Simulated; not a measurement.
# EuF2, r2SCAN: a self-consistent calculation at fixed positions

Program: an electronic-structure code (development build), plane waves with its own PAW datasets. The cell is a known structure type with other elements put in, at an estimated volume. It was generated, and needn't be a real material.

## Input

Lengths are in Å, energies in eV and positions fractional. Keys for the starting density, mixing and convergence are left out.

```yaml
crystal:
  lattice:
    - [0.0, 3.00651854, 3.00651854]
    - [3.00651854, 0.0, 3.00651854]
    - [3.00651854, 3.00651854, 0.0]
  atoms:
    - { symbol: Eu, position: [0.0, 0.0, 0.0], spin: 7.0 }
    - { symbol: F, position: [0.25, 0.25, 0.25] }
    - { symbol: F, position: [0.75, 0.75, 0.75] }
kpoints:
  mp_grid: { grid: [5, 5, 5], shift: [0.0, 0.0, 0.0] }
magnetization:
  spin_polarized: true
scf:
  occupations: { method: fermi_dirac }
hamiltonian:
  pseudopotentials: { kind: paw }
  xc: r2scan
basis:
  ecutwfc: 500
```

## Result

- Free energy: -10406.0922 eV per cell, -3468.6974 eV per atom (its zero depends on the PAW datasets)
- Energy extrapolated to zero smearing: -10406.0875 eV per cell
- Valence electrons: 31
- k-points at the start of the run: 10
- Spin: collinear
- Total spin moment of the cell: about 7.0 μB

Electrons near each atom are the smooth valence density's integral over a sphere (radii in Å: Eu 1.40, F 0.96). The spheres may overlap, only waves up to 11 Å⁻¹ are summed, and the values aren't ionic charges. The spin moments are the program's own, from other spheres that don't overlap.

| Atom | Electrons | Spin moment, μB |
|---|---|---|
| Eu 1 | 14.77 | 6.82 |
| F 2 | 6.72 | -0.01 |
| F 3 | 6.72 | -0.01 |

Long-wave Fourier components of the smooth valence density, as its integral over the cell times exp(-iG·r), in electrons:

| h k l | d, Å | Re | Im |
|---|---|---|---|
| 0 0 1 | 3.472 | 11.0 | 0.00 |
| 0 1 0 | 3.472 | 11.0 | 0.00 |
| 1 0 0 | 3.472 | 11.0 | 0.00 |
| 1 1 1 | 3.472 | 11.0 | 0.00 |
| 0 1 1 | 3.006 | -1.28 | 0.00 |
| 1 0 1 | 3.006 | -1.28 | 0.00 |
| 1 1 0 | 3.006 | -1.28 | 0.00 |
| 0 1 -1 | 2.126 | 15.3 | 0.00 |
| 1 0 -1 | 2.126 | 15.3 | 0.00 |
| 1 1 2 | 2.126 | 15.3 | 0.00 |
| 1 -1 0 | 2.126 | 15.3 | 0.00 |
| 1 2 1 | 2.126 | 15.3 | 0.00 |
| 2 1 1 | 2.126 | 15.3 | 0.00 |
| 0 1 2 | 1.813 | 5.14 | 0.00 |

This state isn't known to be the ground state.
